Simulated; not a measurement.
# Sr2CuScO2, HSE06: a self-consistent calculation at fixed positions

Program: an electronic-structure code (development build), plane waves with its own PAW datasets. The cell is a known structure type with other elements put in, then strained and with its atoms displaced. It was generated, and needn't be a real material.

## Input

Lengths are in Å, energies in eV and positions fractional. Keys for the starting density, mixing and convergence are left out.

```yaml
crystal:
  lattice:
    - [1.944436, 3.3708, 9.5e-05]
    - [-1.94179, 3.369272, -3.0e-05]
    - [-1.942376, 1.122666, 9.183452]
  atoms:
    - { symbol: Sr, position: [0.770873, 0.525087, 0.233191] }
    - { symbol: Sr, position: [0.271994, 0.505358, 0.749351] }
    - { symbol: Cu, position: [0.520089, 0.983719, 0.511888], spin: 1.0 }
    - { symbol: Sc, position: [0.991363, 0.99592, 0.99203] }
    - { symbol: O, position: [0.429748, 0.184394, 0.316751] }
    - { symbol: O, position: [0.55673, 0.84156, 0.694104] }
kpoints:
  mp_grid: { grid: [3, 3, 1], shift: [0, 0, 0] }
magnetization:
  spin_polarized: true
scf:
  occupations: { method: fermi_dirac }
hamiltonian:
  pseudopotentials: { kind: paw }
  xc: hse06
basis:
  ecutwfc: 420
```

## Result

The hybrid ran on the mesh above. Its free energy and density were then corrected to a 5×6×2 mesh, by adding the change that a PBE run showed between the two meshes.

- Free energy: -16988.0525 eV per cell, -2831.3421 eV per atom (its zero depends on the PAW datasets)
- Valence electrons: 62
- k-points at the start of the run: 5
- Spin: collinear
- Total spin moment of the cell: about 1.7 μB

Electrons near each atom are the smooth valence density's integral over a sphere (radii in Å: Sr 1.40, Cu 1.40, Sc 1.40, O 0.95). The spheres may overlap, only waves up to 11 Å⁻¹ are summed, and the values aren't ionic charges. The spin moments are the program's own, from other spheres that don't overlap.

| Atom | Electrons | Spin moment, μB |
|---|---|---|
| Sr 1 | 8.23 | 0.03 |
| Sr 2 | 8.38 | 0.02 |
| Cu 3 | 19.63 | 0.00 |
| Sc 4 | 9.47 | 0.94 |
| O 5 | 5.74 | 0.02 |
| O 6 | 5.87 | 0.02 |

Long-wave Fourier components of the smooth valence density, as its integral over the cell times exp(-iG·r), in electrons:

| h k l | d, Å | Re | Im |
|---|---|---|---|
| 0 0 1 | 9.184 | -11.6 | 2.06 |
| 0 0 2 | 4.592 | 3.65 | -2.60 |
| 1 1 0 | 3.345 | -16.8 | 1.40 |
| 1 0 0 | 3.343 | -17.5 | 1.83 |
| 0 1 1 | 3.341 | -18.1 | 1.14 |
| 1 1 1 | 3.273 | 19.9 | 0.57 |
| 1 0 -1 | 3.271 | 18.4 | 1.66 |
| 0 1 0 | 3.269 | 16.0 | 2.28 |
| 0 0 3 | 3.061 | -0.72 | 3.11 |
| 1 1 -1 | 3.027 | 27.1 | -1.65 |
| 1 0 1 | 3.026 | 29.8 | -3.03 |
| 0 1 2 | 3.024 | 32.7 | -0.18 |
| 1 1 2 | 2.875 | -7.41 | 3.50 |
| 1 0 -2 | 2.873 | -5.61 | -0.05 |

This state isn't known to be the ground state.
